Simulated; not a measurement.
# Rb2Be2F12, a composed functional: a self-consistent calculation at fixed positions

Program: an electronic-structure code (development build), plane waves with its own PAW datasets. The cell is a known structure type with other elements put in, at an estimated volume. It was generated, and needn't be a real material.

## Input

Lengths are in Å, energies in eV and positions fractional. Keys for the starting density, mixing and convergence are left out.

```yaml
crystal:
  lattice:
    - [3.798324, 5.675093, 0.0]
    - [3.798324, -5.675093, 0.0]
    - [0.0, 0.0, -5.531906]
  atoms:
    - { symbol: Rb, position: [0.25, 0.75, 0.5468] }
    - { symbol: Rb, position: [0.75, 0.25, 0.4532] }
    - { symbol: Be, position: [0.5, 0.0, 0.0] }
    - { symbol: Be, position: [0.0, 0.5, 0.0] }
    - { symbol: F, position: [0.4294, 0.5706, 0.8541] }
    - { symbol: F, position: [0.0706, 0.9294, 0.8541] }
    - { symbol: F, position: [0.5706, 0.4294, 0.1459] }
    - { symbol: F, position: [0.9294, 0.0706, 0.1459] }
    - { symbol: F, position: [0.6855, 0.9263, 0.7524] }
    - { symbol: F, position: [0.8145, 0.5737, 0.7524] }
    - { symbol: F, position: [0.9263, 0.6855, 0.2476] }
    - { symbol: F, position: [0.5737, 0.8145, 0.2476] }
    - { symbol: F, position: [0.3145, 0.0737, 0.2476] }
    - { symbol: F, position: [0.1855, 0.4263, 0.2476] }
    - { symbol: F, position: [0.0737, 0.3145, 0.7524] }
    - { symbol: F, position: [0.4263, 0.1855, 0.7524] }
kpoints:
  mp_grid: { grid: [3, 3, 3], shift: [0.0, 0.0, 0.5] }
magnetization:
  spin_polarized: false
scf:
  occupations: { method: fermi_dirac, width: 0.0317 }
  lower_state_search: "off"
hamiltonian:
  pseudopotentials: { kind: paw }
  xc: { exchange: r2scan, correlation: pbe }
basis:
  ecutwfc: 500
```

## Result

- Free energy: -16437.7801 eV per cell, -1027.3613 eV per atom (its zero depends on the PAW datasets)
- Energy extrapolated to zero smearing: -16437.7069 eV per cell
- Valence electrons: 106
- k-points at the start of the run: 8
- Spin: not polarised

Electrons near each atom are the smooth valence density's integral over a sphere (radii in Å: Rb 1.40, Be 1.31, F 0.96). The spheres may overlap, only waves up to 11 Å⁻¹ are summed, and the values aren't ionic charges.

| Atom | Electrons |
|---|---|
| Rb 1 | 7.52 |
| Rb 2 | 7.52 |
| Be 3 | 1.10 |
| Be 4 | 1.10 |
| F 5 | 6.39 |
| F 6 | 6.39 |
| F 7 | 6.39 |
| F 8 | 6.39 |
| F 9 | 6.54 |
| F 10 | 6.54 |
| F 11 | 6.54 |
| F 12 | 6.54 |
| F 13 | 6.54 |
| F 14 | 6.54 |
| F 15 | 6.54 |
| F 16 | 6.54 |

Long-wave Fourier components of the smooth valence density, as its integral over the cell times exp(-iG·r), in electrons:

| h k l | d, Å | Re | Im |
|---|---|---|---|
| 1 -1 0 | 5.675 | 3.99 | 0.00 |
| 0 0 1 | 5.532 | 5.35 | 0.00 |
| 0 1 1 | 4.161 | 0.07 | 0.00 |
| 0 1 -1 | 4.161 | -0.07 | 0.00 |
| 1 0 1 | 4.161 | -0.07 | 0.00 |
| 1 0 -1 | 4.161 | 0.07 | 0.00 |
| 1 -1 1 | 3.961 | 19.0 | 0.00 |
| 1 -1 -1 | 3.961 | 19.0 | 0.00 |
| 1 1 0 | 3.798 | -3.61 | 0.00 |
| 2 0 0 | 3.157 | 3.82 | 0.00 |
| 0 2 0 | 3.157 | 3.82 | 0.00 |
| 1 1 1 | 3.131 | 3.67 | 0.00 |
| 1 1 -1 | 3.131 | 3.67 | 0.00 |
| 1 -2 1 | 2.888 | 2.66 | 0.00 |

This state isn't known to be the ground state.
